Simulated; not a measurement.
# SeTeBi, PBE: a self-consistent calculation at fixed positions

Program: an electronic-structure code (development build), plane waves with its own PAW datasets. The cell is a known structure type with other elements put in, at an estimated volume. It was generated, and needn't be a real material.

## Input

Lengths are in Å, energies in eV and positions fractional. Keys for the starting density, mixing and convergence are left out.

```yaml
crystal:
  lattice:
    - [4.053219, 0.0, 0.0]
    - [-2.02661, 3.510194, 0.0]
    - [0.0, 0.0, 6.374541]
  atoms:
    - { symbol: Se, position: [0.6667, 0.3333, 0.4227] }
    - { symbol: Te, position: [0.3333, 0.6667, 0.7214] }
    - { symbol: Bi, position: [0.0, 0.0, 0.0] }
kpoints:
  mp_grid: { grid: [5, 5, 3], shift: [0.0, 0.0, 0.5] }
magnetization:
  spin_polarized: false
scf:
  occupations: { method: fermi_dirac }
  lower_state_search: "off"
hamiltonian:
  pseudopotentials: { kind: paw }
  xc: pbe
basis:
  ecutwfc: 420
```

## Result

- Free energy: -24845.1248 eV per cell, -8281.7083 eV per atom (its zero depends on the PAW datasets)
- Energy extrapolated to zero smearing: -24845.0712 eV per cell
- Valence electrons: 47
- k-points at the start of the run: 24
- Spin: not polarised

Electrons near each atom are the smooth valence density's integral over a sphere (radii in Å: Se 1.40, Te 1.40, Bi 1.40). The spheres may overlap, only waves up to 11 Å⁻¹ are summed, and the values aren't ionic charges.

| Atom | Electrons |
|---|---|
| Se 1 | 14.76 |
| Te 2 | 14.02 |
| Bi 3 | 12.79 |

Long-wave Fourier components of the smooth valence density, as its integral over the cell times exp(-iG·r), in electrons:

| h k l | d, Å | Re | Im |
|---|---|---|---|
| 0 0 1 | 6.375 | -2.69 | 6.82 |
| 0 1 0 | 3.510 | -2.08 | -1.15 |
| 1 0 0 | 3.510 | -2.08 | 1.15 |
| 1 -1 0 | 3.510 | -2.09 | -1.15 |
| 0 0 2 | 3.187 | 5.50 | 5.98 |
| 0 1 1 | 3.075 | 1.19 | 4.87 |
| 0 1 -1 | 3.075 | 26.4 | 9.10 |
| 1 0 1 | 3.075 | 26.4 | -9.10 |
| 1 0 -1 | 3.075 | 1.19 | -4.87 |
| 1 -1 1 | 3.075 | 1.20 | 4.87 |
| 1 -1 -1 | 3.075 | 26.4 | 9.10 |
| 0 1 2 | 2.360 | 15.4 | -12.8 |
| 0 1 -2 | 2.360 | -1.95 | -7.96 |
| 1 0 2 | 2.360 | -1.95 | 7.96 |

This state isn't known to be the ground state.
